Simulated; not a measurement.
# O8La2Nb2, r2SCAN: a self-consistent calculation at fixed positions

Program: an electronic-structure code (development build), plane waves with its own PAW datasets. The cell is a slab in vacuum. It was generated, and needn't be a real material.

## Input

Lengths are in Å, energies in eV and positions fractional. Keys for the starting density, mixing and convergence are left out.

```yaml
crystal:
  lattice:
    - [6.627066, 0.0, 0.0]
    - [2.125569, -4.757242, 0.0]
    - [0.0, 0.0, 20.89896515]
  atoms:
    - { symbol: O, position: [0.170077, 0.801543, 0.45429965] }
    - { symbol: O, position: [0.35884, 0.349877, 0.56665073] }
    - { symbol: O, position: [0.223303, 0.908226, 0.58732416] }
    - { symbol: O, position: [0.044787, 0.364726, 0.46681142] }
    - { symbol: La, position: [0.380439, 0.036466, 0.49330198] }
    - { symbol: La, position: [0.988067, 0.714412, 0.53474157] }
    - { symbol: Nb, position: [0.61728, 0.347942, 0.5932813] }
    - { symbol: Nb, position: [0.799295, 0.342819, 0.43596093] }
    - { symbol: O, position: [0.589916, 0.68038, 0.41703884] }
    - { symbol: O, position: [0.735811, 0.083618, 0.50542688] }
    - { symbol: O, position: [0.461465, 0.267604, 0.4067187] }
    - { symbol: O, position: [0.670182, 0.611391, 0.53970207] }
kpoints:
  mp_grid: { grid: [3, 4, 1], shift: [0.0, 0.5, 0.0] }
magnetization:
  spin_polarized: false
scf:
  occupations: { method: fermi_dirac }
  lower_state_search: "off"
hamiltonian:
  pseudopotentials: { kind: paw }
  xc: r2scan
efield:
  axis: 3
  dipole_correction: true
basis:
  ecutwfc: 500
```

## Result

- Free energy: -26205.9411 eV per cell, -2183.8284 eV per atom (its zero depends on the PAW datasets)
- Energy extrapolated to zero smearing: -26205.7915 eV per cell
- Valence electrons: 96
- k-points at the start of the run: 6
- Spin: not polarised

Electrons near each atom are the smooth valence density's integral over a sphere (radii in Å: O 0.95, La 1.40, Nb 1.40). The spheres may overlap, only waves up to 11 Å⁻¹ are summed, and the values aren't ionic charges.

| Atom | Electrons |
|---|---|
| O 1 | 5.58 |
| O 2 | 5.81 |
| O 3 | 5.51 |
| O 4 | 5.90 |
| La 5 | 8.48 |
| La 6 | 8.64 |
| Nb 7 | 11.74 |
| Nb 8 | 11.91 |
| O 9 | 5.71 |
| O 10 | 5.81 |
| O 11 | 5.41 |
| O 12 | 5.75 |

Long-wave Fourier components of the smooth valence density, as its integral over the cell times exp(-iG·r), in electrons:

| h k l | d, Å | Re | Im |
|---|---|---|---|
| 0 0 1 | 20.899 | -87.6 | 1.84 |
| 0 0 2 | 10.450 | 65.3 | -2.45 |
| 0 0 3 | 6.966 | -36.4 | 1.43 |
| 1 0 0 | 6.051 | -10.6 | 7.14 |
| 1 0 1 | 5.812 | 10.0 | -7.76 |
| 1 0 -1 | 5.812 | 5.96 | -5.00 |
| 1 0 2 | 5.236 | -4.99 | 7.15 |
| 1 0 -2 | 5.236 | 2.02 | 1.71 |
| 0 0 4 | 5.225 | 9.09 | 0.66 |
| 1 1 0 | 4.814 | 10.1 | -3.10 |
| 0 1 0 | 4.757 | -7.93 | -9.99 |
| 1 1 1 | 4.691 | -12.0 | 6.91 |
| 1 1 -1 | 4.691 | -3.59 | -1.14 |
| 0 1 1 | 4.639 | 5.71 | 8.80 |

This state isn't known to be the ground state.
